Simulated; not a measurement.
# Ga2Na2As4K3, a composed functional: a self-consistent calculation at fixed positions

Program: an electronic-structure code (development build), plane waves with its own PAW datasets. The cell is a crystal's, with a point defect. It was generated, and needn't be a real material.

## Input

Lengths are in Å, energies in eV and positions fractional. Keys for the starting density, mixing and convergence are left out.

```yaml
crystal:
  lattice:
    - [0.036328, 0.032699, 6.419874]
    - [6.8639, 0.121039, 0.037209]
    - [3.546894, 7.351292, -3.154501]
  atoms:
    - { symbol: Ga, position: [0.77577, 0.517039, 0.024201] }
    - { symbol: Ga, position: [0.279997, 0.47812, 0.004475] }
    - { symbol: Na, position: [0.273221, 0.964817, 0.015254] }
    - { symbol: Na, position: [0.757968, 0.977524, 0.007047] }
    - { symbol: As, position: [0.575814, 0.609106, 0.185075] }
    - { symbol: As, position: [0.409796, 0.436314, 0.814142] }
    - { symbol: As, position: [0.9089, 0.811462, 0.809851] }
    - { symbol: As, position: [0.092743, 0.162673, 0.186307] }
    - { symbol: K, position: [0.154812, 0.542248, 0.365682] }
    - { symbol: K, position: [0.70018, 0.046011, 0.369621] }
    - { symbol: K, position: [0.324689, 0.901481, 0.680605] }
kpoints:
  mp_grid: { grid: [3, 3, 3], shift: [0.5, 0.5, 0.0] }
magnetization:
  spin_polarized: false
scf:
  occupations: { method: fermi_dirac, width: 0.0236 }
  lower_state_search: "off"
hamiltonian:
  pseudopotentials: { kind: paw }
  xc: { exchange: { b88: 0.86, rpw86: 0.14 }, correlation: lda }
basis:
  ecutwfc: 420
```

## Result

- Free energy: -34987.3079 eV per cell, -3180.6644 eV per atom (its zero depends on the PAW datasets)
- Energy extrapolated to zero smearing: -34987.2959 eV per cell
- Valence electrons: 131
- k-points at the start of the run: 14
- Spin: not polarised

Electrons near each atom are the smooth valence density's integral over a sphere (radii in Å: Ga 1.40, Na 1.40, As 1.40, K 1.40). The spheres may overlap, only waves up to 11 Å⁻¹ are summed, and the values aren't ionic charges.

| Atom | Electrons |
|---|---|
| Ga 1 | 12.07 |
| Ga 2 | 12.22 |
| Na 3 | 8.39 |
| Na 4 | 8.36 |
| As 5 | 14.23 |
| As 6 | 14.22 |
| As 7 | 14.08 |
| As 8 | 14.07 |
| K 9 | 7.84 |
| K 10 | 7.83 |
| K 11 | 7.92 |

Long-wave Fourier components of the smooth valence density, as its integral over the cell times exp(-iG·r), in electrons:

| h k l | d, Å | Re | Im |
|---|---|---|---|
| 0 0 1 | 7.303 | 48.3 | -7.61 |
| 0 1 1 | 6.297 | -27.7 | 5.35 |
| 0 1 0 | 6.126 | -12.0 | 11.0 |
| 1 0 0 | 5.898 | -3.30 | -6.66 |
| 1 0 -1 | 5.856 | -7.75 | 5.31 |
| 1 1 0 | 4.713 | 5.73 | 5.31 |
| 1 -1 -1 | 4.662 | 7.61 | -4.62 |
| 0 1 2 | 4.039 | -4.63 | -7.85 |
| 1 1 1 | 4.019 | -25.9 | -2.81 |
| 1 -1 -2 | 3.961 | -19.0 | 4.44 |
| 0 1 -1 | 3.905 | -0.37 | -0.12 |
| 1 1 -1 | 3.904 | 30.1 | -8.79 |
| 1 -1 0 | 3.900 | 31.5 | 8.64 |
| 1 0 1 | 3.898 | 3.80 | -2.04 |

This state isn't known to be the ground state.
